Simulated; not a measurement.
# YV2O8K3, a composed functional: a self-consistent calculation at fixed positions

Program: an electronic-structure code (development build), plane waves with its own PAW datasets. The cell is strained, with displaced atoms. It was generated, and needn't be a real material.

## Input

Lengths are in Å, energies in eV and positions fractional. Keys for the starting density, mixing and convergence are left out.

```yaml
crystal:
  lattice:
    - [6.172907, 0.002951, -0.106618]
    - [-3.083898, 5.245642, -0.196913]
    - [-0.138131, -0.374332, 7.852728]
  atoms:
    - { symbol: "Y", position: [0.990677, 0.006983, 0.504778] }
    - { symbol: V, position: [0.679032, 0.347192, 0.754705] }
    - { symbol: V, position: [0.345001, 0.668408, 0.250437] }
    - { symbol: O, position: [0.663821, 0.365556, 0.965446] }
    - { symbol: O, position: [0.324867, 0.643798, 0.03061] }
    - { symbol: O, position: [0.328309, 0.188446, 0.686375] }
    - { symbol: O, position: [0.838882, 0.172111, 0.658686] }
    - { symbol: O, position: [0.8212, 0.653705, 0.652476] }
    - { symbol: O, position: [0.178349, 0.354831, 0.336807] }
    - { symbol: O, position: [0.159622, 0.829141, 0.346744] }
    - { symbol: O, position: [0.676627, 0.849105, 0.329775] }
    - { symbol: K, position: [0.667301, 0.32364, 0.29474] }
    - { symbol: K, position: [0.336888, 0.677433, 0.717543] }
    - { symbol: K, position: [0.00956, 0.9859, 0.00982] }
kpoints:
  mp_grid: { grid: [4, 4, 3], shift: [0.0, 0.5, 0.0] }
magnetization:
  spin_polarized: false
scf:
  occupations: { method: fermi_dirac }
  lower_state_search: "off"
hamiltonian:
  pseudopotentials: { kind: paw }
  xc: { exchange: { slater: 0.77, pbe: 0.23 }, correlation: pbesol }
basis:
  ecutwfc: 420
```

## Result

- Free energy: -18376.3912 eV per cell, -1312.5994 eV per atom (its zero depends on the PAW datasets)
- Energy extrapolated to zero smearing: -18376.3912 eV per cell
- Valence electrons: 112
- k-points at the start of the run: 24
- Spin: not polarised

Electrons near each atom are the smooth valence density's integral over a sphere (radii in Å: Y 1.40, V 1.40, O 0.95, K 1.40). The spheres may overlap, only waves up to 11 Å⁻¹ are summed, and the values aren't ionic charges.

| Atom | Electrons |
|---|---|
| Y 1 | 9.29 |
| V 2 | 13.56 |
| V 3 | 13.49 |
| O 4 | 5.62 |
| O 5 | 5.58 |
| O 6 | 5.56 |
| O 7 | 5.61 |
| O 8 | 5.56 |
| O 9 | 5.56 |
| O 10 | 5.53 |
| O 11 | 5.64 |
| K 12 | 7.82 |
| K 13 | 7.83 |
| K 14 | 7.77 |

Long-wave Fourier components of the smooth valence density, as its integral over the cell times exp(-iG·r), in electrons:

| h k l | d, Å | Re | Im |
|---|---|---|---|
| 0 0 1 | 7.822 | -11.7 | 0.24 |
| 1 -1 0 | 5.318 | -0.74 | 0.58 |
| 1 0 0 | 5.311 | -2.32 | 0.81 |
| 0 1 0 | 5.229 | -5.62 | 0.59 |
| 1 0 -1 | 4.563 | 7.41 | -2.29 |
| 0 1 -1 | 4.552 | -24.6 | 2.43 |
| 1 -1 1 | 4.436 | 11.8 | -1.63 |
| 1 -1 -1 | 4.361 | -22.3 | -2.58 |
| 1 0 1 | 4.242 | -23.0 | -1.36 |
| 0 1 1 | 4.168 | 8.25 | -1.03 |
| 0 0 2 | 3.911 | -22.0 | 1.01 |
| 0 1 -2 | 3.286 | 16.0 | 2.10 |
| 1 0 -2 | 3.274 | 18.8 | 2.30 |
| 1 -1 2 | 3.179 | 19.3 | -3.54 |

This state isn't known to be the ground state.
